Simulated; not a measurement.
# Dy2P2, PBE +U: a self-consistent calculation at fixed positions

Program: an electronic-structure code (development build), plane waves with its own PAW datasets. The cell is a known structure type with other elements put in, at an estimated volume. It was generated, and needn't be a real material.

## Input

Lengths are in Å, energies in eV and positions fractional. Keys for the starting density, mixing and convergence are left out.

```yaml
crystal:
  lattice:
    - [5.71642795, 2.85821397, 2.85821397]
    - [2.85821397, 5.71642795, 2.85821397]
    - [2.85821397, 2.85821397, 5.71642795]
  symmetry: { detect: false, time_reversal: true }
  atoms:
    - { symbol: Dy, position: [0.0, 0.0, 0.0], spin: 5.0 }
    - { symbol: Dy, position: [0.5, 0.5, 0.5], spin: -5.0 }
    - { symbol: P, position: [0.25, 0.25, 0.25] }
    - { symbol: P, position: [0.75, 0.75, 0.75] }
kpoints:
  mp_grid: { grid: [5, 5, 5], shift: [0.0, 0.0, 0.0] }
magnetization:
  spin_polarized: true
scf:
  occupations: { method: fermi_dirac }
hamiltonian:
  pseudopotentials: { kind: paw }
  xc: pbe
  hubbard:
    projectors: all-electron-ortho-atomic
    sites: [{ species: Dy, l: f, u_eff: 2.25 }]
basis:
  ecutwfc: 420
```

## Result

- Free energy: -22727.5498 eV per cell, -5681.8875 eV per atom (its zero depends on the PAW datasets)
- Energy extrapolated to zero smearing: -22727.5345 eV per cell
- Valence electrons: 50
- k-points at the start of the run: 63
- Spin: collinear
- Total spin moment of the cell: about 0.0 μB

Electrons near each atom are the smooth valence density's integral over a sphere (radii in Å: Dy 1.40, P 1.39). The spheres may overlap, only waves up to 11 Å⁻¹ are summed, and the values aren't ionic charges. The spin moments are the program's own, from other spheres that don't overlap.

| Atom | Electrons | Spin moment, μB |
|---|---|---|
| Dy 1 | 17.72 | 4.92 |
| Dy 2 | 17.72 | -4.92 |
| P 3 | 4.59 | 0.00 |
| P 4 | 4.59 | 0.00 |

Long-wave Fourier components of the smooth valence density, as its integral over the cell times exp(-iG·r), in electrons:

| h k l | d, Å | Re | Im |
|---|---|---|---|
| 0 1 1 | 3.300 | 22.2 | 0.00 |
| 1 0 1 | 3.300 | 22.2 | 0.00 |
| 1 1 0 | 3.300 | 22.2 | 0.00 |
| 2 2 2 | 3.300 | 22.2 | 0.00 |
| 1 1 2 | 2.858 | 27.4 | 0.00 |
| 1 2 1 | 2.858 | 27.4 | 0.00 |
| 2 1 1 | 2.858 | 27.4 | 0.00 |
| 0 1 -1 | 2.021 | 17.9 | 0.00 |
| 1 0 -1 | 2.021 | 17.9 | 0.00 |
| 1 -1 0 | 2.021 | 17.9 | 0.00 |
| 2 3 3 | 2.021 | 17.9 | 0.00 |
| 3 2 3 | 2.021 | 17.9 | 0.00 |
| 3 3 2 | 2.021 | 17.9 | 0.00 |
| 2 0 1 | 1.933 | -0.02 | 0.00 |

This state isn't known to be the ground state. An open f shell has many self-consistent states, and a run often ends in a higher one.
